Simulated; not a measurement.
# O4Cl2Cd2Bi2, r2SCAN: a self-consistent calculation at fixed positions

Program: an electronic-structure code (development build), plane waves with its own PAW datasets. The cell is strained, with displaced atoms. It was generated, and needn't be a real material.

## Input

Lengths are in Å, energies in eV and positions fractional. Keys for the starting density, mixing and convergence are left out.

```yaml
crystal:
  lattice:
    - [7.422768, 0.076041, -0.116165]
    - [0.041486, 4.120964, 0.095735]
    - [-1.275615, 0.125166, 5.88726]
  atoms:
    - { symbol: O, position: [0.868002, 0.267307, 0.526984] }
    - { symbol: O, position: [0.145697, 0.763177, 0.498856] }
    - { symbol: O, position: [0.410757, 0.253094, 0.548355] }
    - { symbol: O, position: [0.615224, 0.735376, 0.4306] }
    - { symbol: Cl, position: [0.811046, 0.760472, 0.026714] }
    - { symbol: Cl, position: [0.186838, 0.273402, 0.969206] }
    - { symbol: Cd, position: [0.900229, 0.726316, 0.66107] }
    - { symbol: Cd, position: [0.095402, 0.244071, 0.332347] }
    - { symbol: Bi, position: [0.582243, 0.268796, 0.318252] }
    - { symbol: Bi, position: [0.386285, 0.749677, 0.676068] }
kpoints:
  mp_grid: { grid: [3, 5, 3], shift: [0.5, 0.0, 0.5] }
magnetization:
  spin_polarized: false
scf:
  occupations: { method: fermi_dirac }
  lower_state_search: "off"
hamiltonian:
  pseudopotentials: { kind: paw }
  xc: r2scan
basis:
  ecutwfc: 500
```

## Result

- Free energy: -45801.5745 eV per cell, -4580.1574 eV per atom (its zero depends on the PAW datasets)
- Energy extrapolated to zero smearing: -45801.5745 eV per cell
- Valence electrons: 108
- k-points at the start of the run: 23
- Spin: not polarised

Electrons near each atom are the smooth valence density's integral over a sphere (radii in Å: O 0.95, Cl 1.28, Cd 1.40, Bi 1.40). The spheres may overlap, only waves up to 11 Å⁻¹ are summed, and the values aren't ionic charges.

| Atom | Electrons |
|---|---|
| O 1 | 5.70 |
| O 2 | 5.85 |
| O 3 | 5.79 |
| O 4 | 5.76 |
| Cl 5 | 6.25 |
| Cl 6 | 6.27 |
| Cd 7 | 18.83 |
| Cd 8 | 18.70 |
| Bi 9 | 12.93 |
| Bi 10 | 13.09 |

Long-wave Fourier components of the smooth valence density, as its integral over the cell times exp(-iG·r), in electrons:

| h k l | d, Å | Re | Im |
|---|---|---|---|
| 1 0 0 | 7.227 | 11.9 | -1.06 |
| 0 0 1 | 5.862 | -38.6 | -0.19 |
| 1 0 -1 | 5.165 | 0.44 | -1.50 |
| 0 1 0 | 4.117 | -4.08 | -0.03 |
| 1 0 1 | 4.117 | -3.38 | 1.95 |
| 1 1 0 | 3.624 | -13.2 | -1.49 |
| 2 0 0 | 3.614 | 11.1 | 1.10 |
| 1 -1 0 | 3.532 | 12.6 | -2.97 |
| 2 0 -1 | 3.447 | 27.5 | 2.14 |
| 0 1 1 | 3.446 | -33.5 | -2.00 |
| 0 1 -1 | 3.297 | 35.7 | 0.93 |
| 1 -1 -1 | 3.251 | -4.19 | 8.43 |
| 1 1 -1 | 3.188 | 3.83 | 2.45 |
| 1 1 1 | 2.987 | -12.7 | 1.22 |

This state isn't known to be the ground state.
